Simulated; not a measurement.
# Co6Yb2B4, r2SCAN +U: a self-consistent calculation at fixed positions

Program: an electronic-structure code (development build), plane waves with its own PAW datasets. The cell matches entry 1510630 of the Crystallography Open Database, at 1.036 times its volume per atom.

## Input

Lengths are in Å, energies in eV and positions fractional. Keys for the starting density, mixing and convergence are left out.

```yaml
crystal:
  lattice:
    - [5.04381346, 0.0, 0.0]
    - [-2.52190673, 4.36807399, 0.0]
    - [0.0, 0.0, 6.11126044]
  atoms:
    - { symbol: Co, position: [0.5, 0.0, 0.25] }
    - { symbol: Co, position: [0.5, 0.0, 0.75] }
    - { symbol: Co, position: [0.5, 0.5, 0.25] }
    - { symbol: Co, position: [0.5, 0.5, 0.75] }
    - { symbol: Co, position: [0.0, 0.5, 0.25] }
    - { symbol: Co, position: [0.0, 0.5, 0.75] }
    - { symbol: Yb, position: [0.0, 0.0, 0.0] }
    - { symbol: Yb, position: [0.0, 0.0, 0.5] }
    - { symbol: B, position: [0.3333, 0.6667, 0.0] }
    - { symbol: B, position: [0.3333, 0.6667, 0.5] }
    - { symbol: B, position: [0.6666, 0.3333, 0.0] }
    - { symbol: B, position: [0.6666, 0.3333, 0.5] }
kpoints:
  mp_grid: { grid: [4, 4, 3], shift: [0.0, 0.0, 0.0] }
magnetization:
  spin_polarized: true
scf:
  occupations: { method: fermi_dirac }
hamiltonian:
  pseudopotentials: { kind: paw }
  xc: r2scan
  hubbard:
    projectors: all-electron-ortho-atomic
    sites:
      - { species: Co, l: d, u_eff: 4.9 }
      - { species: Yb, l: f, u_eff: 3.06 }
basis:
  ecutwfc: 500
```

## Result

- Free energy: -59013.1989 eV per cell, -4917.7666 eV per atom (its zero depends on the PAW datasets)
- Energy extrapolated to zero smearing: -59013.0912 eV per cell
- Valence electrons: 162
- k-points at the start of the run: 26 (the crystal's symmetry wasn't imposed)
- Spin: collinear
- Total spin moment of the cell: about 3.5 μB

Electrons near each atom are the smooth valence density's integral over a sphere (radii in Å: Co 1.39, Yb 1.40, B 1.15). The spheres may overlap, only waves up to 11 Å⁻¹ are summed, and the values aren't ionic charges. The spin moments are the program's own, from other spheres that don't overlap.

| Atom | Electrons | Spin moment, μB |
|---|---|---|
| Co 1 | 17.22 | 1.65 |
| Co 2 | 17.22 | 1.65 |
| Co 3 | 17.20 | 1.67 |
| Co 4 | 17.20 | 1.67 |
| Co 5 | 17.20 | -1.71 |
| Co 6 | 17.20 | -1.71 |
| Yb 7 | 22.11 | 0.42 |
| Yb 8 | 22.11 | 0.42 |
| B 9 | 2.96 | -0.03 |
| B 10 | 2.96 | -0.03 |
| B 11 | 2.96 | -0.03 |
| B 12 | 2.96 | -0.03 |

Long-wave Fourier components of the smooth valence density, as its integral over the cell times exp(-iG·r), in electrons:

| h k l | d, Å | Re | Im |
|---|---|---|---|
| 0 1 0 | 4.368 | 5.85 | 0.00 |
| 1 0 0 | 4.368 | 5.83 | 0.00 |
| 1 -1 0 | 4.368 | 5.80 | 0.00 |
| 0 0 2 | 3.056 | -37.3 | 0.00 |
| 1 1 0 | 2.522 | 10.1 | 0.00 |
| 1 -2 0 | 2.522 | 10.1 | 0.00 |
| 2 -1 0 | 2.522 | 10.1 | 0.00 |
| 0 1 2 | 2.504 | 49.7 | 0.00 |
| 0 1 -2 | 2.504 | 49.7 | 0.00 |
| 1 0 2 | 2.504 | 49.8 | 0.00 |
| 1 0 -2 | 2.504 | 49.8 | 0.00 |
| 1 -1 2 | 2.504 | 49.7 | 0.00 |
| 1 -1 -2 | 2.504 | 49.7 | 0.00 |
| 0 2 0 | 2.184 | 86.2 | 0.00 |

A later search on this cell and these settings reached a lower state, so the state above isn't the ground state.
